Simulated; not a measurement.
# EuReO6Ba2, BLYP: a self-consistent calculation at fixed positions

Program: an electronic-structure code (development build), plane waves with its own PAW datasets. The cell is strained, with displaced atoms. It was generated, and needn't be a real material.

## Input

Lengths are in Å, energies in eV and positions fractional. Keys for the starting density, mixing and convergence are left out.

```yaml
crystal:
  lattice:
    - [-0.086398, 4.12845, 4.260584]
    - [4.291691, -0.015449, 4.189636]
    - [4.29023, 4.056041, -0.013989]
  atoms:
    - { symbol: Eu, position: [0.507747, 0.499066, 0.507975] }
    - { symbol: Re, position: [0.993929, 0.009668, 0.995123] }
    - { symbol: O, position: [0.739676, 0.25899, 0.261863] }
    - { symbol: O, position: [0.22723, 0.756805, 0.26039] }
    - { symbol: O, position: [0.256869, 0.736204, 0.742491] }
    - { symbol: O, position: [0.757782, 0.25268, 0.752119] }
    - { symbol: O, position: [0.25338, 0.244391, 0.76503] }
    - { symbol: O, position: [0.759445, 0.751098, 0.238227] }
    - { symbol: Ba, position: [0.252072, 0.269932, 0.246893] }
    - { symbol: Ba, position: [0.735176, 0.732493, 0.753998] }
kpoints:
  mp_grid: { grid: [4, 4, 4], shift: [0.5, 0.5, 0.5] }
magnetization:
  spin_polarized: false
scf:
  occupations: { method: fermi_dirac }
  lower_state_search: "off"
hamiltonian:
  pseudopotentials: { kind: paw }
  xc: blyp
basis:
  ecutwfc: 420
```

## Result

- Free energy: -35036.2062 eV per cell, -3503.6206 eV per atom (its zero depends on the PAW datasets)
- Energy extrapolated to zero smearing: -35035.9756 eV per cell
- Valence electrons: 88
- k-points at the start of the run: 32
- Spin: not polarised

Electrons near each atom are the smooth valence density's integral over a sphere (radii in Å: Eu 1.40, Re 1.40, O 0.95, Ba 1.40). The spheres may overlap, only waves up to 11 Å⁻¹ are summed, and the values aren't ionic charges.

| Atom | Electrons |
|---|---|
| Eu 1 | 15.52 |
| Re 2 | 13.64 |
| O 3 | 5.65 |
| O 4 | 5.69 |
| O 5 | 5.67 |
| O 6 | 5.77 |
| O 7 | 5.67 |
| O 8 | 5.69 |
| Ba 9 | 7.37 |
| Ba 10 | 7.37 |

Long-wave Fourier components of the smooth valence density, as the integral over the cell of the density times exp(-iG·r), in electrons:

| h k l | d, Å | Re | Im |
|---|---|---|---|
| 1 0 0 | 4.959 | -1.74 | 1.05 |
| 0 1 0 | 4.851 | -3.66 | -0.74 |
| 0 0 1 | 4.846 | -1.49 | 0.98 |
| 1 1 1 | 4.829 | -0.56 | 1.31 |
| 0 1 1 | 4.333 | 22.6 | -1.47 |
| 1 1 0 | 4.231 | 22.5 | -0.39 |
| 1 0 1 | 4.099 | 22.3 | -1.52 |
| 1 0 -1 | 3.057 | 15.9 | 1.22 |
| 1 -1 0 | 3.009 | 15.6 | -0.56 |
| 1 2 1 | 2.998 | 15.2 | -1.64 |
| 2 1 1 | 2.964 | 15.1 | 0.15 |
| 1 1 2 | 2.947 | 14.9 | -0.72 |
| 0 1 -1 | 2.925 | 14.8 | -0.27 |
| 1 -1 -1 | 2.627 | 1.57 | 0.63 |

This state isn't known to be the ground state. Spin polarisation was switched off, and a magnetic state may lie much lower.
